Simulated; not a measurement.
# Sr, a composed functional: a self-consistent calculation at fixed positions

Program: an electronic-structure code (development build), plane waves with its own PAW datasets. The system is an isolated atom, molecule or cluster in a periodic box.

## Input

Lengths are in Å, energies in eV and positions fractional. Keys for the starting density, mixing and convergence are left out.

```yaml
crystal:
  lattice:
    - [11.880638, 0.0, 0.0]
    - [0.0, 11.446273, 0.0]
    - [0.0, 0.0, 10.475461]
  atoms:
    - { symbol: Sr, position: [0.811755, 0.208938, 0.623884] }
kpoints:
  mp_grid: { grid: [1, 1, 1], shift: [0.0, 0.0, 0.0] }
magnetization:
  spin_polarized: false
scf:
  occupations: { method: fermi_dirac }
  lower_state_search: "off"
hamiltonian:
  pseudopotentials: { kind: paw }
  xc: { exchange: rpw86, correlation: pbe }
basis:
  ecutwfc: 420
```

## Result

- Free energy: -3580.3711 eV per cell, -3580.3711 eV per atom (its zero depends on the PAW datasets)
- Energy extrapolated to zero smearing: -3580.3711 eV per cell
- Valence electrons: 10
- k-points at the start of the run: 1
- Spin: not polarised

Electrons near each atom are the smooth valence density's integral over a sphere (radii in Å: Sr 1.40). The spheres may overlap, only waves up to 11 Å⁻¹ are summed, and the values aren't ionic charges.

| Atom | Electrons |
|---|---|
| Sr 1 | 7.87 |

Long-wave Fourier components of the smooth valence density, as its integral over the cell times exp(-iG·r), in electrons:

| h k l | d, Å | Re | Im |
|---|---|---|---|
| 1 0 0 | 11.881 | 3.50 | 8.56 |
| 0 1 0 | 11.446 | 2.35 | -8.89 |
| 0 0 1 | 10.476 | -6.44 | 6.35 |
| 1 1 0 | 8.243 | 8.49 | -1.11 |
| 1 -1 0 | 8.243 | -6.84 | 5.16 |
| 1 0 1 | 7.857 | -7.76 | -3.32 |
| 1 0 -1 | 7.857 | 3.21 | -7.80 |
| 0 1 1 | 7.728 | 4.18 | 7.29 |
| 0 1 -1 | 7.728 | -7.23 | 4.28 |
| 1 1 1 | 6.478 | -4.85 | 6.22 |
| 1 1 -1 | 6.478 | -6.29 | -4.76 |
| 1 -1 1 | 6.478 | 1.15 | -7.80 |
| 1 -1 -1 | 6.478 | 7.82 | 1.04 |
| 2 0 0 | 5.940 | -5.43 | 5.33 |

This state isn't known to be the ground state.
